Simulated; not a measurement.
# Cu4BiYb, PBE: a self-consistent calculation at fixed positions

Program: an electronic-structure code (development build), plane waves with its own PAW datasets. The cell is a known structure type with other elements put in, then strained and with its atoms displaced. It was generated, and needn't be a real material.

## Input

Lengths are in Å, energies in eV and positions fractional. Keys for the starting density, mixing and convergence are left out.

```yaml
crystal:
  lattice:
    - [-0.075413, 3.719319, 3.657672]
    - [3.557919, -0.017263, 3.599523]
    - [3.555838, 3.659089, -0.015183]
  atoms:
    - { symbol: Cu, position: [0.366705, 0.383939, 0.376458] }
    - { symbol: Cu, position: [0.874558, 0.393016, 0.362581] }
    - { symbol: Cu, position: [0.395332, 0.366969, 0.867686] }
    - { symbol: Cu, position: [0.378019, 0.890007, 0.363692] }
    - { symbol: Bi, position: [0.996321, 0.992517, 0.012735] }
    - { symbol: Yb, position: [0.74197, 0.762665, 0.743264] }
kpoints:
  mp_grid: { grid: [4, 4, 4], shift: [0.0, 0.5, 0.5] }
magnetization:
  spin_polarized: false
scf:
  occupations: { method: fermi_dirac }
  lower_state_search: "off"
hamiltonian:
  pseudopotentials: { kind: paw }
  xc: pbe
basis:
  ecutwfc: 420
```

## Result

- Free energy: -52692.9446 eV per cell, -8782.1574 eV per atom (its zero depends on the PAW datasets)
- Energy extrapolated to zero smearing: -52692.8770 eV per cell
- Valence electrons: 115
- k-points at the start of the run: 32
- Spin: not polarised

Electrons near each atom are the smooth valence density's integral over a sphere (radii in Å: Cu 1.40, Bi 1.40, Yb 1.40). The spheres may overlap, only waves up to 11 Å⁻¹ are summed, and the values aren't ionic charges.

| Atom | Electrons |
|---|---|
| Cu 1 | 18.67 |
| Cu 2 | 18.64 |
| Cu 3 | 18.67 |
| Cu 4 | 18.66 |
| Bi 5 | 12.98 |
| Yb 6 | 22.20 |

Long-wave Fourier components of the smooth valence density, as its integral over the cell times exp(-iG·r), in electrons:

| h k l | d, Å | Re | Im |
|---|---|---|---|
| 1 0 0 | 4.280 | -14.8 | -2.44 |
| 0 1 0 | 4.190 | -11.4 | -3.17 |
| 0 0 1 | 4.188 | -12.5 | -5.83 |
| 1 1 1 | 4.163 | -11.4 | 4.90 |
| 1 0 1 | 3.697 | -10.2 | -2.18 |
| 1 1 0 | 3.635 | -10.9 | 1.35 |
| 0 1 1 | 3.593 | -5.95 | 0.40 |
| 2 1 1 | 2.607 | 21.5 | -2.07 |
| 1 -1 0 | 2.604 | 21.4 | -1.75 |
| 1 0 -1 | 2.582 | 21.6 | 3.75 |
| 0 1 -1 | 2.578 | 21.3 | -2.03 |
| 1 1 2 | 2.550 | 21.2 | 1.34 |
| 1 2 1 | 2.530 | 21.1 | 0.32 |
| 2 0 1 | 2.245 | 28.5 | -27.3 |

This state isn't known to be the ground state.
